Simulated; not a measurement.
# Cu2Ta2N2, BLYP +U with spin-orbit coupling: a self-consistent calculation at fixed positions

Program: an electronic-structure code (development build), plane waves with its own PAW datasets. The cell is a known structure type with other elements put in, at an estimated volume. It was generated, and needn't be a real material.

## Input

Lengths are in Å, energies in eV and positions fractional. Keys for the starting density, mixing and convergence are left out.

```yaml
crystal:
  lattice:
    - [2.988543, 0.0, 0.0]
    - [0.0, 2.988543, 0.0]
    - [0.0, 0.0, 7.565931]
  atoms:
    - { symbol: Cu, position: [0.0, 0.5, 0.9], spin: 1, spin_axis: [0.0, 0.0, 1.0] }
    - { symbol: Cu, position: [0.5, 0.0, 0.1], spin: 1, spin_axis: [0.0, 0.0, 1.0] }
    - { symbol: Ta, position: [0.0, 0.5, 0.335] }
    - { symbol: Ta, position: [0.5, 0.0, 0.665] }
    - { symbol: "N", position: [0.0, 0.5, 0.617] }
    - { symbol: "N", position: [0.5, 0.0, 0.383] }
kpoints:
  mp_grid: { grid: [6, 6, 3], shift: [0.0, 0.0, 0.5] }
magnetization:
  noncollinear: true
  spin_orbit: true
scf:
  occupations: { method: fermi_dirac }
hamiltonian:
  pseudopotentials: { kind: paw_fr }
  xc: blyp
  hubbard:
    projectors: all-electron-ortho-atomic
    sites: [{ species: Cu, l: d, u: 5.77, j: 0.89 }]
basis:
  ecutwfc: 420
```

## Result

- Free energy: -33998.8784 eV per cell, -5666.4797 eV per atom (its zero depends on the PAW datasets)
- Energy extrapolated to zero smearing: -33998.8388 eV per cell
- Valence electrons: 74
- k-points at the start of the run: 20
- Spin: spinor wavefunctions, with every site's spin moment under 0.01 μB

Electrons near each atom are the smooth valence density's integral over a sphere (radii in Å: Cu 1.40, Ta 1.40, N 1.02). The spheres may overlap, only waves up to 11 Å⁻¹ are summed, and the values aren't ionic charges.

| Atom | Electrons |
|---|---|
| Cu 1 | 18.86 |
| Cu 2 | 18.86 |
| Ta 3 | 11.66 |
| Ta 4 | 11.66 |
| N 5 | 5.21 |
| N 6 | 5.21 |

Eigenvalues of the Hubbard occupation matrices (spin and orbital together):

- Cu 1 3d: 0.97 0.97 0.98 0.98 0.98 0.98 0.98 0.98 0.99 0.99
- Cu 2 3d: 0.97 0.97 0.98 0.98 0.98 0.98 0.98 0.98 0.99 0.99

Long-wave Fourier components of the smooth valence density, as its integral over the cell times exp(-iG·r), in electrons:

| h k l | d, Å | Re | Im |
|---|---|---|---|
| 0 0 1 | 7.566 | 10.7 | 0.00 |
| 0 0 2 | 3.783 | 2.74 | 0.00 |
| 0 1 1 | 2.780 | 0.00 | -10.6 |
| 0 1 -1 | 2.780 | 0.00 | 10.6 |
| 1 0 1 | 2.780 | 0.00 | 10.6 |
| 1 0 -1 | 2.780 | 0.00 | -10.6 |
| 0 0 3 | 2.522 | 5.70 | 0.00 |
| 0 1 2 | 2.345 | 0.00 | -27.2 |
| 0 1 -2 | 2.345 | 0.00 | 27.2 |
| 1 0 2 | 2.345 | 0.00 | 27.2 |
| 1 0 -2 | 2.345 | 0.00 | -27.2 |
| 1 1 0 | 2.113 | -36.1 | 0.00 |
| 1 -1 0 | 2.113 | -36.1 | 0.00 |
| 1 1 1 | 2.035 | -11.7 | 0.00 |

This state isn't known to be the ground state.
